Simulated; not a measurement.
# Rb2PbCl6, RPBE: a self-consistent calculation at fixed positions

Program: an electronic-structure code (development build), plane waves with its own PAW datasets. The cell is a slab in vacuum. It was generated, and needn't be a real material.

## Input

Lengths are in Å, energies in eV and positions fractional. Keys for the starting density, mixing and convergence are left out.

```yaml
crystal:
  lattice:
    - [7.143259, 0.0, 0.0]
    - [2.9674, 6.396712, 0.0]
    - [0.0, 0.0, 19.98664642]
  atoms:
    - { symbol: Rb, position: [0.483201, 0.49357, 0.57269718] }
    - { symbol: Rb, position: [0.158177, 0.16998, 0.43316158] }
    - { symbol: Pb, position: [0.800474, 0.833444, 0.49821826] }
    - { symbol: Cl, position: [0.683943, 0.108565, 0.42528395] }
    - { symbol: Cl, position: [0.492512, 0.970032, 0.56974307] }
    - { symbol: Cl, position: [0.972191, 0.501861, 0.57471605] }
    - { symbol: Cl, position: [0.14149, 0.662832, 0.43314569] }
    - { symbol: Cl, position: [0.970218, 0.985558, 0.5581951] }
    - { symbol: Cl, position: [0.66768, 0.669925, 0.43381776] }
kpoints:
  mp_grid: { grid: [3, 3, 1], shift: [0.0, 0.0, 0.0] }
magnetization:
  spin_polarized: false
scf:
  occupations: { method: fermi_dirac, width: 0.0923 }
  lower_state_search: "off"
hamiltonian:
  pseudopotentials: { kind: paw }
  xc: rpbe
efield:
  axis: 3
  dipole_correction: true
basis:
  ecutwfc: 420
```

## Result

- Free energy: -24978.9846 eV per cell, -2775.4427 eV per atom (its zero depends on the PAW datasets)
- Energy extrapolated to zero smearing: -24978.9846 eV per cell
- Valence electrons: 74
- k-points at the start of the run: 5
- Spin: not polarised

Electrons near each atom are the smooth valence density's integral over a sphere (radii in Å: Rb 1.40, Pb 1.40, Cl 1.28). The spheres may overlap, only waves up to 11 Å⁻¹ are summed, and the values aren't ionic charges.

| Atom | Electrons |
|---|---|
| Rb 1 | 7.44 |
| Rb 2 | 7.44 |
| Pb 3 | 12.45 |
| Cl 4 | 6.35 |
| Cl 5 | 6.26 |
| Cl 6 | 6.22 |
| Cl 7 | 6.25 |
| Cl 8 | 6.33 |
| Cl 9 | 6.39 |

Long-wave Fourier components of the smooth valence density, as its integral over the cell times exp(-iG·r), in electrons:

| h k l | d, Å | Re | Im |
|---|---|---|---|
| 0 0 1 | 19.987 | -67.3 | -0.06 |
| 0 0 2 | 9.993 | 49.3 | 0.20 |
| 0 0 3 | 6.662 | -25.8 | -0.43 |
| 1 0 0 | 6.480 | 4.86 | 12.4 |
| 0 1 0 | 6.397 | 6.65 | 12.1 |
| 1 0 1 | 6.164 | -4.91 | -13.6 |
| 1 0 -1 | 6.164 | -4.80 | -10.3 |
| 0 1 1 | 6.092 | -7.11 | -14.1 |
| 0 1 -1 | 6.092 | -6.26 | -9.55 |
| 1 1 0 | 5.981 | -9.61 | 9.07 |
| 1 1 1 | 5.730 | 9.66 | -7.80 |
| 1 1 -1 | 5.730 | 8.58 | -9.74 |
| 1 0 2 | 5.437 | 4.98 | 13.7 |
| 1 0 -2 | 5.437 | 4.65 | 8.01 |

This state isn't known to be the ground state.
